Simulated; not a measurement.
# Ir2Nb2C2CuRb, r2SCAN: a self-consistent calculation at fixed positions

Program: an electronic-structure code (development build), plane waves with its own PAW datasets. The cell is a stack of two films. It was generated, and needn't be a real material.

## Input

Lengths are in Å, energies in eV and positions fractional. Keys for the starting density, mixing and convergence are left out.

```yaml
crystal:
  lattice:
    - [4.377951, -0.057125, 0.068952]
    - [0.057125, -4.320416, 0.032769]
    - [0.144512, -0.068678, 9.33128]
  atoms:
    - { symbol: Ir, position: [0.132904, 0.798838, 0.076817], spin: 1.0 }
    - { symbol: Nb, position: [0.600402, 0.802771, 0.28009], spin: -1.0 }
    - { symbol: Nb, position: [0.11256, 0.313413, 0.266675], spin: -1.0 }
    - { symbol: Ir, position: [0.610718, 0.293429, 0.081528], spin: 1.0 }
    - { symbol: C, position: [0.081303, 0.962152, 0.492104] }
    - { symbol: C, position: [0.083002, 0.968778, 0.616642] }
    - { symbol: Cu, position: [0.080711, 0.935212, 0.836579], spin: 1.0 }
    - { symbol: Rb, position: [0.615573, 0.491065, 0.568731] }
kpoints:
  mp_grid: { grid: [4, 4, 2], shift: [0.0, 0.0, 0.0] }
magnetization:
  spin_polarized: true
scf:
  occupations: { method: fermi_dirac }
hamiltonian:
  pseudopotentials: { kind: paw }
  xc: r2scan
total_charge: 2
basis:
  ecutwfc: 500
```

## Result

- Free energy: -43448.9364 eV per cell, -5431.1170 eV per atom (its zero depends on the PAW datasets)
- Energy extrapolated to zero smearing: -43448.8422 eV per cell
- Valence electrons: 94
- k-points at the start of the run: 20
- Spin: collinear
- Total spin moment of the cell: about -1.2 μB

Electrons near each atom are the smooth valence density's integral over a sphere (radii in Å: Ir 1.40, Nb 1.40, C 1.06, Cu 1.40, Rb 1.40). The spheres may overlap, only waves up to 11 Å⁻¹ are summed, and the values aren't ionic charges. The spin moments are the program's own, from other spheres that don't overlap.

| Atom | Electrons | Spin moment, μB |
|---|---|---|
| Ir 1 | 15.70 | -0.01 |
| Nb 2 | 10.94 | -0.49 |
| Nb 3 | 10.99 | -0.14 |
| Ir 4 | 15.53 | -0.19 |
| C 5 | 4.37 | 0.00 |
| C 6 | 4.33 | 0.00 |
| Cu 7 | 18.29 | -0.01 |
| Rb 8 | 7.46 | -0.01 |

Long-wave Fourier components of the smooth valence density, as its integral over the cell times exp(-iG·r), in electrons:

| h k l | d, Å | Re | Im |
|---|---|---|---|
| 0 0 1 | 9.327 | 20.2 | -17.4 |
| 0 0 2 | 4.664 | -3.98 | -10.2 |
| 1 0 0 | 4.375 | 13.8 | -9.07 |
| 0 1 0 | 4.319 | 15.2 | 7.67 |
| 1 0 1 | 4.009 | 11.4 | 6.59 |
| 0 1 1 | 3.941 | 1.94 | 14.5 |
| 1 0 -1 | 3.915 | 1.11 | -19.3 |
| 0 1 -1 | 3.898 | 13.7 | -10.7 |
| 1 0 2 | 3.241 | 0.54 | 16.0 |
| 0 1 2 | 3.192 | -12.2 | 11.8 |
| 0 1 -2 | 3.146 | 0.99 | -15.0 |
| 1 0 -2 | 3.143 | -12.1 | -8.71 |
| 1 1 0 | 3.114 | 28.7 | -2.65 |
| 0 0 3 | 3.109 | -10.1 | -0.97 |

This state isn't known to be the ground state.
